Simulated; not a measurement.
# Co2Cu4Hg6, r2SCAN: a self-consistent calculation at fixed positions

Program: an electronic-structure code (development build), plane waves with its own PAW datasets. The cell is a known structure type with other elements put in, then strained and with its atoms displaced. It was generated, and needn't be a real material.

## Input

Lengths are in Å, energies in eV and positions fractional. Keys for the starting density, mixing and convergence are left out.

```yaml
crystal:
  lattice:
    - [11.485507, 0.136668, 0.292924]
    - [0.057815, 4.807247, -0.053784]
    - [0.099566, -0.043215, 3.987554]
  atoms:
    - { symbol: Co, position: [0.239986, 0.250819, 0.30906] }
    - { symbol: Co, position: [0.738212, 0.785063, 0.755715] }
    - { symbol: Cu, position: [0.074238, 0.756373, 0.837167] }
    - { symbol: Cu, position: [0.403326, 0.753038, 0.797594] }
    - { symbol: Cu, position: [0.606524, 0.237093, 0.181443] }
    - { symbol: Cu, position: [0.935999, 0.207564, 0.221664] }
    - { symbol: Hg, position: [0.243994, 0.738655, 0.382299] }
    - { symbol: Hg, position: [0.742615, 0.258918, 0.539123] }
    - { symbol: Hg, position: [0.084061, 0.226831, 0.849509] }
    - { symbol: Hg, position: [0.40705, 0.242489, 0.844384] }
    - { symbol: Hg, position: [0.584459, 0.74946, 0.142147] }
    - { symbol: Hg, position: [0.908743, 0.75032, 0.159953] }
kpoints:
  mp_grid: { grid: [2, 4, 5], shift: [0.0, 0.0, 0.0] }
magnetization:
  spin_polarized: false
scf:
  occupations: { method: fermi_dirac, width: 0.0102 }
  lower_state_search: "off"
hamiltonian:
  pseudopotentials: { kind: paw }
  xc: r2scan
basis:
  ecutwfc: 500
```

## Result

- Free energy: -119743.7070 eV per cell, -9978.6423 eV per atom (its zero depends on the PAW datasets)
- Energy extrapolated to zero smearing: -119743.7058 eV per cell
- Valence electrons: 230
- k-points at the start of the run: 22
- Spin: not polarised

Electrons near each atom are the smooth valence density's integral over a sphere (radii in Å: Co 1.39, Cu 1.40, Hg 1.40). The spheres may overlap, only waves up to 11 Å⁻¹ are summed, and the values aren't ionic charges.

| Atom | Electrons |
|---|---|
| Co 1 | 16.64 |
| Co 2 | 16.63 |
| Cu 3 | 18.96 |
| Cu 4 | 18.70 |
| Cu 5 | 18.99 |
| Cu 6 | 19.05 |
| Hg 7 | 18.85 |
| Hg 8 | 18.90 |
| Hg 9 | 18.98 |
| Hg 10 | 18.74 |
| Hg 11 | 18.87 |
| Hg 12 | 18.90 |

Long-wave Fourier components of the smooth valence density, as its integral over the cell times exp(-iG·r), in electrons:

| h k l | d, Å | Re | Im |
|---|---|---|---|
| 1 0 0 | 11.472 | 3.65 | -0.32 |
| 2 0 0 | 5.736 | -1.72 | -7.71 |
| 0 1 0 | 4.805 | 11.1 | 0.44 |
| 1 1 0 | 4.472 | 7.48 | 2.11 |
| 1 -1 0 | 4.394 | 1.53 | 5.92 |
| 0 0 1 | 3.983 | 27.2 | -6.63 |
| 3 0 0 | 3.824 | 20.6 | -1.59 |
| 1 0 1 | 3.823 | 14.9 | -5.18 |
| 2 1 0 | 3.729 | -2.30 | 1.50 |
| 1 0 -1 | 3.705 | -14.5 | 7.31 |
| 2 -1 0 | 3.639 | 10.0 | -1.26 |
| 2 0 1 | 3.352 | 45.8 | -0.43 |
| 2 0 -1 | 3.196 | 55.1 | -8.57 |
| 0 1 -1 | 3.102 | 29.8 | 10.6 |

This state isn't known to be the ground state.
